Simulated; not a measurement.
# Ag5Ba2LaS6, a composed functional: a self-consistent calculation at fixed positions

Program: an electronic-structure code (development build), plane waves with its own PAW datasets. The cell is strained, with displaced atoms. It was generated, and needn't be a real material.

## Input

Lengths are in Å, energies in eV and positions fractional. Keys for the starting density, mixing and convergence are left out.

```yaml
crystal:
  lattice:
    - [0.035537, 4.17144, -0.010805]
    - [7.073428, -2.02728, -0.064089]
    - [1.070359, 0.036448, -11.285525]
  atoms:
    - { symbol: Ag, position: [0.014337, 0.058103, 0.753957] }
    - { symbol: Ag, position: [0.970285, 0.952714, 0.247084] }
    - { symbol: Ag, position: [0.983417, 0.012742, 0.994838] }
    - { symbol: Ba, position: [0.241238, 0.520863, 0.303417] }
    - { symbol: Ba, position: [0.787832, 0.459473, 0.705047] }
    - { symbol: La, position: [0.500385, 0.004911, 0.488376] }
    - { symbol: S, position: [0.170908, 0.346944, 0.897946] }
    - { symbol: S, position: [0.839664, 0.674879, 0.093601] }
    - { symbol: S, position: [0.114898, 0.272689, 0.544617] }
    - { symbol: S, position: [0.870997, 0.732621, 0.44019] }
    - { symbol: Ag, position: [0.364402, 0.686018, 0.980064] }
    - { symbol: Ag, position: [0.700375, 0.288967, 0.052939] }
    - { symbol: S, position: [0.41834, 0.815496, 0.743436] }
    - { symbol: S, position: [0.597484, 0.168345, 0.262864] }
kpoints:
  mp_grid: { grid: [5, 3, 2], shift: [0.0, 0.0, 0.5] }
magnetization:
  spin_polarized: false
scf:
  occupations: { method: fermi_dirac }
  lower_state_search: "off"
hamiltonian:
  pseudopotentials: { kind: paw }
  xc: { exchange: { b88: 0.54, pbe: 0.46 }, correlation: lyp }
basis:
  ecutwfc: 420
```

## Result

- Free energy: -61603.8941 eV per cell, -4400.2782 eV per atom (its zero depends on the PAW datasets)
- Energy extrapolated to zero smearing: -61603.8937 eV per cell
- Valence electrons: 162
- k-points at the start of the run: 15
- Spin: not polarised

Electrons near each atom are the smooth valence density's integral over a sphere (radii in Å: Ag 1.40, Ba 1.40, La 1.40, S 1.32). The spheres may overlap, only waves up to 11 Å⁻¹ are summed, and the values aren't ionic charges.

| Atom | Electrons |
|---|---|
| Ag 1 | 18.02 |
| Ag 2 | 18.08 |
| Ag 3 | 18.08 |
| Ba 4 | 7.38 |
| Ba 5 | 7.39 |
| La 6 | 8.20 |
| S 7 | 5.38 |
| S 8 | 5.42 |
| S 9 | 5.42 |
| S 10 | 5.42 |
| Ag 11 | 18.11 |
| Ag 12 | 18.05 |
| S 13 | 5.27 |
| S 14 | 5.45 |

Long-wave Fourier components of the smooth valence density, as the integral over the cell of the density times exp(-iG·r), in electrons:

| h k l | d, Å | Re | Im |
|---|---|---|---|
| 0 0 1 | 11.274 | 37.0 | -3.90 |
| 0 1 0 | 7.052 | 30.7 | -3.93 |
| 0 1 1 | 6.280 | 5.67 | -1.06 |
| 0 1 -1 | 5.717 | -5.23 | 0.39 |
| 0 0 2 | 5.637 | 10.3 | -1.82 |
| 0 1 2 | 4.646 | -24.1 | 4.03 |
| 0 1 -2 | 4.196 | -2.48 | -0.17 |
| 1 0 0 | 4.018 | 28.6 | 6.29 |
| 1 -1 0 | 3.982 | 17.1 | 12.1 |
| 1 0 1 | 3.826 | 14.8 | 5.56 |
| 1 -1 -1 | 3.784 | 13.1 | 5.65 |
| 0 0 3 | 3.758 | 31.4 | -8.15 |
| 1 0 -1 | 3.744 | -5.19 | 1.99 |
| 1 -1 1 | 3.726 | -8.13 | 10.1 |

This state isn't known to be the ground state.
